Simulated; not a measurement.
# C2NH5, PBE: a self-consistent calculation at fixed positions

Program: an electronic-structure code (development build), plane waves with its own PAW datasets. The system is an isolated atom, molecule or cluster in a periodic box.

## Input

Lengths are in Å, energies in eV and positions fractional. Keys for the starting density, mixing and convergence are left out.

```yaml
crystal:
  lattice:
    - [14.689909, 0.0, 0.0]
    - [0.0, 14.374825, 0.0]
    - [0.0, 0.0, 12.870107]
  atoms:
    - { symbol: C, position: [0.58061609, 0.458328592, 0.501436846] }
    - { symbol: "N", position: [0.48370873, 0.475107386, 0.525203906] }
    - { symbol: C, position: [0.450190234, 0.556040529, 0.523374285] }
    - { symbol: H, position: [0.597005802, 0.501953257, 0.433278815] }
    - { symbol: H, position: [0.589849462, 0.387924378, 0.479442382] }
    - { symbol: H, position: [0.620396225, 0.477055416, 0.566721185] }
    - { symbol: H, position: [0.379603775, 0.565524032, 0.542243998] }
    - { symbol: H, position: [0.489962313, 0.612075622, 0.497550845] }
kpoints:
  mp_grid: { grid: [1, 1, 1], shift: [0.0, 0.0, 0.0] }
magnetization:
  spin_polarized: false
scf:
  occupations: { method: fixed }
  lower_state_search: "off"
hamiltonian:
  pseudopotentials: { kind: paw }
  xc: pbe
basis:
  ecutwfc: 420
```

## Result

- Free energy: -965.0922 eV per cell, -120.6365 eV per atom (its zero depends on the PAW datasets)
- Valence electrons: 18
- k-points at the start of the run: 1
- Spin: not polarised

Electrons near each atom are the smooth valence density's integral over a sphere (radii in Å: C 1.06, N 1.02, H 0.66). The spheres may overlap, only waves up to 11 Å⁻¹ are summed, and the values aren't ionic charges.

| Atom | Electrons |
|---|---|
| C 1 | 4.73 |
| N 2 | 5.39 |
| C 3 | 4.87 |
| H 4 | 0.86 |
| H 5 | 0.92 |
| H 6 | 0.91 |
| H 7 | 0.89 |
| H 8 | 0.93 |

Long-wave Fourier components of the smooth valence density, as its integral over the cell times exp(-iG·r), in electrons:

| h k l | d, Å | Re | Im |
|---|---|---|---|
| 1 0 0 | 14.690 | -16.1 | 1.14 |
| 0 1 0 | 14.375 | -16.6 | -0.27 |
| 0 0 1 | 12.870 | -17.2 | 1.52 |
| 1 1 0 | 10.274 | 16.3 | -0.92 |
| 1 -1 0 | 10.274 | 13.4 | -1.25 |
| 1 0 1 | 9.680 | 15.8 | -2.44 |
| 1 0 -1 | 9.680 | 15.0 | 0.32 |
| 0 1 1 | 9.588 | 15.8 | -1.18 |
| 0 1 -1 | 9.588 | 16.0 | 1.71 |
| 1 1 1 | 8.029 | -15.9 | 2.25 |
| 1 1 -1 | 8.029 | -15.4 | -0.58 |
| 1 -1 1 | 8.029 | -13.3 | 2.37 |
| 1 -1 -1 | 8.029 | -12.3 | -0.04 |
| 2 0 0 | 7.345 | 11.3 | -1.46 |

This state isn't known to be the ground state.
